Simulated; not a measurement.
# Bi2Fe2O6, PBE +U: a self-consistent calculation at fixed positions

Program: an electronic-structure code (development build), plane waves with its own PAW datasets. The cell matches entry 2102916 of the Crystallography Open Database, at 1.016 times its volume per atom.

## Input

Lengths are in Å, energies in eV and positions fractional. Keys for the starting density, mixing and convergence are left out.

```yaml
crystal:
  lattice:
    - [2.81707458, 1.62644167, 4.67645961]
    - [-2.81707458, 1.62644167, 4.67645961]
    - [0.0, -3.25287329, 4.67645961]
  atoms:
    - { symbol: Bi, position: [0.0, 0.0, 0.0] }
    - { symbol: Bi, position: [0.5, 0.5, 0.5] }
    - { symbol: Fe, position: [0.22182, 0.22182, 0.22182] }
    - { symbol: Fe, position: [0.72182, 0.72182, 0.72182] }
    - { symbol: O, position: [0.40214, 0.52234, 0.93644] }
    - { symbol: O, position: [0.93644, 0.40214, 0.52234] }
    - { symbol: O, position: [0.52234, 0.93644, 0.40214] }
    - { symbol: O, position: [0.43644, 0.02234, 0.90214] }
    - { symbol: O, position: [0.02234, 0.90214, 0.43644] }
    - { symbol: O, position: [0.90214, 0.43644, 0.02234] }
kpoints:
  mp_grid: { grid: [4, 4, 4], shift: [0.0, 0.0, 0.0] }
magnetization:
  spin_polarized: true
scf:
  occupations: { method: fermi_dirac, width: 0.0295 }
hamiltonian:
  pseudopotentials: { kind: paw }
  xc: pbe
  hubbard:
    projectors: all-electron-ortho-atomic
    sites: [{ species: Fe, l: d, u: 2.58, j: 0.4 }]
basis:
  ecutwfc: 420
```

## Result

- Free energy: -37154.0586 eV per cell, -3715.4059 eV per atom (its zero depends on the PAW datasets)
- Energy extrapolated to zero smearing: -37154.0586 eV per cell
- Valence electrons: 98
- k-points at the start of the run: 36 (the crystal's symmetry wasn't imposed)
- Spin: collinear
- Total spin moment of the cell: about 0.0 μB

Electrons near each atom are the smooth valence density's integral over a sphere (radii in Å: Bi 1.40, Fe 1.40, O 0.95). The spheres may overlap, only waves up to 11 Å⁻¹ are summed, and the values aren't ionic charges. The spin moments are the program's own, from other spheres that don't overlap.

| Atom | Electrons | Spin moment, μB |
|---|---|---|
| Bi 1 | 12.60 | 0.00 |
| Bi 2 | 12.60 | 0.00 |
| Fe 3 | 15.75 | 3.70 |
| Fe 4 | 15.75 | -3.70 |
| O 5 | 5.66 | 0.06 |
| O 6 | 5.66 | 0.06 |
| O 7 | 5.66 | 0.06 |
| O 8 | 5.66 | -0.06 |
| O 9 | 5.66 | -0.06 |
| O 10 | 5.66 | -0.06 |

Long-wave Fourier components of the smooth valence density, as its integral over the cell times exp(-iG·r), in electrons:

| h k l | d, Å | Re | Im |
|---|---|---|---|
| 1 1 0 | 4.006 | -10.2 | -15.5 |
| 0 1 1 | 4.006 | -10.2 | -15.5 |
| 1 0 1 | 4.006 | -10.2 | -15.5 |
| 1 2 1 | 2.848 | 26.7 | 8.08 |
| 2 1 1 | 2.848 | 26.7 | 8.08 |
| 1 1 2 | 2.848 | 26.7 | 8.08 |
| 1 -1 0 | 2.817 | 26.7 | 0.00 |
| 0 1 -1 | 2.817 | 26.7 | 0.00 |
| 1 0 -1 | 2.817 | 26.7 | 0.00 |
| 1 2 0 | 2.413 | -8.23 | 6.83 |
| 2 1 0 | 2.413 | 8.23 | -6.83 |
| 0 2 1 | 2.413 | 8.23 | -6.83 |
| 2 0 1 | 2.413 | -8.23 | 6.83 |
| 0 1 2 | 2.413 | -8.23 | 6.83 |

This state isn't known to be the ground state.
